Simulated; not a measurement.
# Ru2, r2SCAN: a self-consistent calculation at fixed positions

Program: an electronic-structure code (development build), plane waves with its own PAW datasets. The system is an isolated atom, molecule or cluster in a periodic box.

## Input

Lengths are in Å, energies in eV and positions fractional. Keys for the starting density, mixing and convergence are left out.

```yaml
crystal:
  lattice:
    - [12.431232, 0.0, 0.0]
    - [0.0, 13.826407, 0.0]
    - [0.0, 0.0, 9.352773]
  atoms:
    - { symbol: Ru, position: [0.012896, 0.282686, 0.234515] }
    - { symbol: Ru, position: [0.140099, 0.48531, 0.190282] }
kpoints:
  mp_grid: { grid: [1, 1, 1], shift: [0.0, 0.0, 0.0] }
magnetization:
  spin_polarized: false
scf:
  occupations: { method: fermi_dirac }
  lower_state_search: "off"
hamiltonian:
  pseudopotentials: { kind: paw }
  xc: r2scan
basis:
  ecutwfc: 500
```

## Result

- Free energy: -11765.4623 eV per cell, -5882.7311 eV per atom (its zero depends on the PAW datasets)
- Energy extrapolated to zero smearing: -11765.0214 eV per cell
- Valence electrons: 32
- k-points at the start of the run: 1
- Spin: not polarised

Electrons near each atom are the smooth valence density's integral over a sphere (radii in Å: Ru 1.40). The spheres may overlap, only waves up to 11 Å⁻¹ are summed, and the values aren't ionic charges.

| Atom | Electrons |
|---|---|
| Ru 1 | 14.54 |
| Ru 2 | 14.53 |

Long-wave Fourier components of the smooth valence density, as its integral over the cell times exp(-iG·r), in electrons:

| h k l | d, Å | Re | Im |
|---|---|---|---|
| 0 1 0 | 13.826 | -18.7 | -16.7 |
| 1 0 0 | 12.431 | 25.3 | -13.2 |
| 0 0 1 | 9.353 | 6.99 | -29.0 |
| 1 1 0 | 9.244 | -15.1 | -3.81 |
| 1 -1 0 | 9.244 | -10.3 | 27.4 |
| 0 1 1 | 7.747 | -21.2 | 14.7 |
| 0 1 -1 | 7.747 | 9.96 | -18.6 |
| 1 0 1 | 7.474 | -6.82 | -27.4 |
| 1 0 -1 | 7.474 | 16.5 | 18.9 |
| 0 2 0 | 6.913 | 0.98 | 8.62 |
| 1 1 1 | 6.575 | -8.32 | 15.8 |
| 1 1 -1 | 6.575 | 0.13 | -11.2 |
| 1 -1 1 | 6.575 | 21.9 | 14.9 |
| 1 -1 -1 | 6.575 | -28.1 | -3.53 |

A later search on this cell and these settings reached a state 6.0 meV per atom lower, so the state above isn't the ground state.
